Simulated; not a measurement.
# Se4Cu2Al2NiF6Pt, PBE: a self-consistent calculation at fixed positions

Program: an electronic-structure code (development build), plane waves with its own PAW datasets. The cell is a stack of two films. It was generated, and needn't be a real material.

## Input

Lengths are in Å, energies in eV and positions fractional. Keys for the starting density, mixing and convergence are left out.

```yaml
crystal:
  lattice:
    - [5.523229, -0.004588, -0.000869]
    - [-0.004401, 5.274168, 0.005627]
    - [-0.001651, 0.011139, 10.465144]
  atoms:
    - { symbol: Se, position: [0.909808, 0.573763, 0.091141], spin: 0.0 }
    - { symbol: Se, position: [0.416458, 0.543262, 0.354565], spin: 0.0 }
    - { symbol: Se, position: [0.413251, 0.075386, 0.08065], spin: 0.0 }
    - { symbol: Se, position: [0.954837, 0.054549, 0.367124], spin: 0.0 }
    - { symbol: Cu, position: [0.714703, 0.281911, 0.214967], spin: 1.0 }
    - { symbol: Cu, position: [0.705572, 0.85478, 0.502006], spin: 1.0 }
    - { symbol: Al, position: [0.195286, 0.828457, 0.190754], spin: 0.0 }
    - { symbol: Al, position: [0.216338, 0.322841, 0.502742], spin: 0.0 }
    - { symbol: Ni, position: [0.305544, 0.482904, 0.738639], spin: 2.0 }
    - { symbol: F, position: [0.465691, 0.198361, 0.688038], spin: 0.0 }
    - { symbol: F, position: [0.742662, 0.152701, 0.879498], spin: 0.0 }
    - { symbol: F, position: [0.53777, 0.780189, 0.767209], spin: 0.0 }
    - { symbol: F, position: [0.097404, 0.848487, 0.750467], spin: 0.0 }
    - { symbol: F, position: [0.18236, 0.463123, 0.882545], spin: 0.0 }
    - { symbol: F, position: [0.988417, 0.346863, 0.664983], spin: 0.0 }
    - { symbol: Pt, position: [0.787176, 0.982651, 0.738318], spin: 0.0 }
kpoints:
  mp_grid: { grid: [3, 4, 2], shift: [0.5, 0.5, 0.0] }
magnetization:
  spin_polarized: true
scf:
  occupations: { method: fermi_dirac }
hamiltonian:
  pseudopotentials: { kind: paw }
  xc: pbe
basis:
  ecutwfc: 420
```

## Result

- Free energy: -59406.0005 eV per cell, -3712.8750 eV per atom (its zero depends on the PAW datasets)
- Energy extrapolated to zero smearing: -59405.8744 eV per cell
- Valence electrons: 186
- k-points at the start of the run: 12
- Spin: collinear
- Total spin moment of the cell: about 1.1 μB

Electrons near each atom are the smooth valence density's integral over a sphere (radii in Å: Se 1.40, Cu 1.40, Al 1.40, Ni 1.38, F 0.96, Pt 1.40). The spheres may overlap, only waves up to 11 Å⁻¹ are summed, and the values aren't ionic charges. The spin moments are the program's own, from other spheres that don't overlap.

| Atom | Electrons | Spin moment, μB |
|---|---|---|
| Se 1 | 14.97 | -0.02 |
| Se 2 | 15.12 | 0.00 |
| Se 3 | 15.07 | 0.00 |
| Se 4 | 15.20 | -0.01 |
| Cu 5 | 18.61 | -0.01 |
| Cu 6 | 18.39 | -0.02 |
| Al 7 | 2.49 | 0.00 |
| Al 8 | 2.09 | -0.01 |
| Ni 9 | 18.48 | 1.21 |
| F 10 | 6.71 | 0.04 |
| F 11 | 6.82 | -0.06 |
| F 12 | 6.83 | 0.00 |
| F 13 | 6.73 | -0.02 |
| F 14 | 6.76 | 0.15 |
| F 15 | 6.66 | 0.04 |
| Pt 16 | 17.99 | -0.17 |

Long-wave Fourier components of the smooth valence density, as its integral over the cell times exp(-iG·r), in electrons:

| h k l | d, Å | Re | Im |
|---|---|---|---|
| 0 0 1 | 10.465 | -6.96 | 10.1 |
| 1 0 0 | 5.523 | -6.90 | 24.3 |
| 0 1 0 | 5.274 | 6.29 | -11.0 |
| 0 0 2 | 5.233 | -39.7 | -6.31 |
| 1 0 -1 | 4.885 | -14.0 | -10.1 |
| 1 0 1 | 4.884 | 17.9 | -8.99 |
| 0 1 1 | 4.714 | -23.0 | -9.14 |
| 0 1 -1 | 4.706 | 0.87 | -18.7 |
| 1 -1 0 | 3.818 | 1.24 | 34.2 |
| 1 1 0 | 3.811 | 4.04 | 38.5 |
| 1 0 -2 | 3.799 | -4.85 | 3.26 |
| 1 0 2 | 3.798 | 11.5 | 8.18 |
| 0 1 2 | 3.719 | 4.62 | 20.8 |
| 0 1 -2 | 3.711 | 20.3 | 18.5 |

This state isn't known to be the ground state.
